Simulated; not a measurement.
# SeNd, PBE: a self-consistent calculation at fixed positions

Program: an electronic-structure code (development build), plane waves with its own PAW datasets. The cell is a known structure type with other elements put in, then strained and with its atoms displaced. It was generated, and needn't be a real material.

## Input

Lengths are in Å, energies in eV and positions fractional. Keys for the starting density, mixing and convergence are left out.

```yaml
crystal:
  lattice:
    - [0.016216, 2.797026, 2.687963]
    - [2.953776, -0.038324, 2.742502]
    - [2.980499, 2.878288, -0.065047]
  atoms:
    - { symbol: Se, position: [0.528815, 0.527722, 0.465156] }
    - { symbol: Nd, position: [0.959118, 0.030667, 0.981636] }
kpoints:
  mp_grid: { grid: [6, 5, 5], shift: [0.0, 0.5, 0.0] }
magnetization:
  spin_polarized: false
scf:
  occupations: { method: cold, width: 0.0907 }
  lower_state_search: "off"
hamiltonian:
  pseudopotentials: { kind: paw }
  xc: pbe
basis:
  ecutwfc: 420
```

## Result

- Free energy: -12801.5908 eV per cell, -6400.7954 eV per atom (its zero depends on the PAW datasets)
- Energy extrapolated to zero smearing: -12801.5785 eV per cell
- Valence electrons: 30
- k-points at the start of the run: 76
- Spin: not polarised

Electrons near each atom are the smooth valence density's integral over a sphere (radii in Å: Se 1.40, Nd 1.40). The spheres may overlap, only waves up to 11 Å⁻¹ are summed, and the values aren't ionic charges.

| Atom | Electrons |
|---|---|
| Se 1 | 15.34 |
| Nd 2 | 11.72 |

Long-wave Fourier components of the smooth valence density, as the integral over the cell of the density times exp(-iG·r), in electrons:

| h k l | d, Å | Re | Im |
|---|---|---|---|
| 0 0 1 | 3.359 | -3.98 | -1.69 |
| 0 1 0 | 3.320 | -4.19 | 0.60 |
| 1 1 1 | 3.254 | -4.27 | 2.87 |
| 1 0 0 | 3.231 | -4.31 | 3.91 |
| 0 1 1 | 2.959 | 17.3 | -0.02 |
| 1 0 1 | 2.855 | 16.3 | 2.63 |
| 1 1 0 | 2.746 | 15.3 | -3.19 |
| 1 1 2 | 2.070 | 11.3 | 1.66 |
| 1 -1 0 | 2.039 | 10.9 | 1.38 |
| 0 1 -1 | 2.022 | 10.3 | -3.99 |
| 1 0 -1 | 2.016 | 10.4 | -2.61 |
| 1 2 1 | 2.010 | 10.6 | -2.44 |
| 2 1 1 | 1.938 | 9.77 | -1.14 |
| 0 1 2 | 1.782 | -4.37 | -1.71 |

This state isn't known to be the ground state. Spin polarisation was switched off, and a magnetic state may lie much lower.
